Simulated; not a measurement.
# Co2N4C2, PBE with spin-orbit coupling: a self-consistent calculation at fixed positions

Program: an electronic-structure code (development build), plane waves with its own PAW datasets. The cell is a known structure type with other elements put in, at an estimated volume. It was generated, and needn't be a real material.

## Input

Lengths are in Å, energies in eV and positions fractional. Keys for the starting density, mixing and convergence are left out.

```yaml
crystal:
  lattice:
    - [1.62255309, 2.81034441, 0.0]
    - [-1.62255309, 2.81034441, 0.0]
    - [0.0, 0.0, 9.33237575]
  atoms:
    - { symbol: Co, position: [0.0, 0.0, 0.5], spin: 3, spin_axis: [0.5, 0.86603, 0.0] }
    - { symbol: Co, position: [0.0, 0.0, 0.0], spin: 3, spin_axis: [0.5, 0.86603, 0.0] }
    - { symbol: "N", position: [0.6667, 0.6666, 0.3795] }
    - { symbol: "N", position: [0.3334, 0.3333, 0.8795] }
    - { symbol: "N", position: [0.6667, 0.6666, 0.1205] }
    - { symbol: "N", position: [0.3333, 0.3333, 0.6205] }
    - { symbol: C, position: [0.6667, 0.6666, 0.25] }
    - { symbol: C, position: [0.3334, 0.3333, 0.75] }
kpoints:
  mp_grid: { grid: [6, 6, 2], shift: [0.0, 0.0, 0.5] }
magnetization:
  noncollinear: true
  spin_orbit: true
scf:
  occupations: { method: fermi_dirac, width: 0.0561 }
hamiltonian:
  pseudopotentials: { kind: paw_fr }
  xc: pbe
basis:
  ecutwfc: 420
```

## Result

- Free energy: -12287.7968 eV per cell, -1535.9746 eV per atom (its zero depends on the PAW datasets)
- Energy extrapolated to zero smearing: -12287.7800 eV per cell
- Valence electrons: 62
- k-points at the start of the run: 72
- Spin: spinor wavefunctions
- Total spin moment of the cell: about (0.0, 0.0, 0.0) μB

Electrons near each atom are the smooth valence density's integral over a sphere (radii in Å: Co 1.39, N 1.02, C 1.06). The spheres may overlap, only waves up to 11 Å⁻¹ are summed, and the values aren't ionic charges. The spin moments are the program's own, under a smooth weight round each atom that overlaps its neighbours', so an atom can show some of a neighbour's spin and they needn't add up to the total.

| Atom | Electrons | Spin moment (x, y, z), μB |
|---|---|---|
| Co 1 | 16.29 | 0.90, -1.46, 1.44 |
| Co 2 | 16.29 | -0.90, 1.46, -1.44 |
| N 3 | 5.39 | 0.06, -0.09, 0.09 |
| N 4 | 5.40 | -0.06, 0.09, -0.09 |
| N 5 | 5.40 | -0.06, 0.09, -0.09 |
| N 6 | 5.39 | 0.06, -0.09, 0.09 |
| C 7 | 5.37 | 0.00, 0.00, 0.00 |
| C 8 | 5.37 | 0.00, 0.00, 0.00 |

Long-wave Fourier components of the smooth valence density, as the integral over the cell of the density times exp(-iG·r), in electrons:

| h k l | d, Å | Re | Im |
|---|---|---|---|
| 0 0 2 | 4.666 | 24.3 | 0.00 |
| 1 1 0 | 2.810 | 15.7 | 0.00 |
| 0 1 0 | 2.810 | 15.7 | 0.00 |
| 1 0 0 | 2.810 | 15.7 | 0.00 |
| 1 1 1 | 2.691 | -10.7 | 0.00 |
| 1 1 -1 | 2.691 | 10.7 | 0.00 |
| 0 1 1 | 2.691 | 10.7 | 0.00 |
| 0 1 -1 | 2.691 | -10.7 | 0.00 |
| 1 0 1 | 2.691 | 10.7 | 0.00 |
| 1 0 -1 | 2.691 | -10.7 | 0.00 |
| 1 1 2 | 2.407 | 23.3 | 0.00 |
| 1 1 -2 | 2.407 | 23.4 | 0.00 |
| 0 1 2 | 2.407 | 23.3 | 0.00 |
| 0 1 -2 | 2.407 | 23.4 | 0.00 |

This state isn't known to be the ground state.
